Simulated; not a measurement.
# Cs2O4H6, r2SCAN: a self-consistent calculation at fixed positions

Program: an electronic-structure code (development build), plane waves with its own PAW datasets. The cell is strained, with displaced atoms. It was generated, and needn't be a real material.

## Input

Lengths are in Å, energies in eV and positions fractional. Keys for the starting density, mixing and convergence are left out.

```yaml
crystal:
  lattice:
    - [0.011041, 4.134424, -0.009781]
    - [4.316179, 0.011041, 0.028417]
    - [2.113452, 2.089996, -7.599661]
  atoms:
    - { symbol: Cs, position: [0.881389, 0.159341, 0.750373] }
    - { symbol: Cs, position: [0.143875, 0.839613, 0.237102] }
    - { symbol: O, position: [0.683782, 0.468967, 0.070962] }
    - { symbol: O, position: [0.454126, 0.719311, 0.57693] }
    - { symbol: O, position: [0.307757, 0.533449, 0.905768] }
    - { symbol: O, position: [0.527488, 0.301178, 0.39901] }
    - { symbol: H, position: [0.616222, 0.39227, 0.265825] }
    - { symbol: H, position: [0.39233, 0.600435, 0.766492] }
    - { symbol: H, position: [0.481632, 0.521723, 0.988079] }
    - { symbol: H, position: [0.481156, 0.016021, 0.502879] }
    - { symbol: H, position: [0.995958, 0.517619, 0.99084] }
    - { symbol: H, position: [0.488556, 0.529328, 0.49095] }
kpoints:
  mp_grid: { grid: [5, 4, 3], shift: [0.5, 0.0, 0.5] }
magnetization:
  spin_polarized: false
scf:
  occupations: { method: fermi_dirac }
  lower_state_search: "off"
hamiltonian:
  pseudopotentials: { kind: paw }
  xc: r2scan
basis:
  ecutwfc: 500
```

## Result

- Free energy: -13745.1745 eV per cell, -1145.4312 eV per atom (its zero depends on the PAW datasets)
- Energy extrapolated to zero smearing: -13745.1745 eV per cell
- Valence electrons: 48
- k-points at the start of the run: 31
- Spin: not polarised

Electrons near each atom are the smooth valence density's integral over a sphere (radii in Å: Cs 1.40, O 0.95, H 0.66). The spheres may overlap, only waves up to 11 Å⁻¹ are summed, and the values aren't ionic charges.

| Atom | Electrons |
|---|---|
| Cs 1 | 6.71 |
| Cs 2 | 6.71 |
| O 3 | 5.81 |
| O 4 | 5.79 |
| O 5 | 5.99 |
| O 6 | 5.90 |
| H 7 | 0.96 |
| H 8 | 0.90 |
| H 9 | 1.00 |
| H 10 | 0.70 |
| H 11 | 0.70 |
| H 12 | 0.74 |

Long-wave Fourier components of the smooth valence density, as its integral over the cell times exp(-iG·r), in electrons:

| h k l | d, Å | Re | Im |
|---|---|---|---|
| 0 0 1 | 7.608 | 0.86 | 0.05 |
| 0 1 0 | 4.167 | -10.3 | 0.50 |
| 0 1 1 | 4.138 | -6.97 | -0.25 |
| 1 0 1 | 3.994 | 6.71 | 1.80 |
| 1 0 0 | 3.985 | -10.1 | -1.25 |
| 0 0 2 | 3.804 | 2.26 | 1.17 |
| 0 1 -1 | 3.309 | -6.49 | -0.02 |
| 0 1 2 | 3.266 | -2.57 | -0.70 |
| 1 0 2 | 3.212 | -5.40 | -0.58 |
| 1 0 -1 | 3.197 | 4.58 | -0.35 |
| 1 1 1 | 2.993 | 2.55 | 0.11 |
| 1 -1 0 | 2.978 | 0.65 | 0.25 |
| 1 1 0 | 2.791 | 14.9 | -0.36 |
| 1 -1 1 | 2.785 | -13.4 | -0.94 |

This state isn't known to be the ground state.
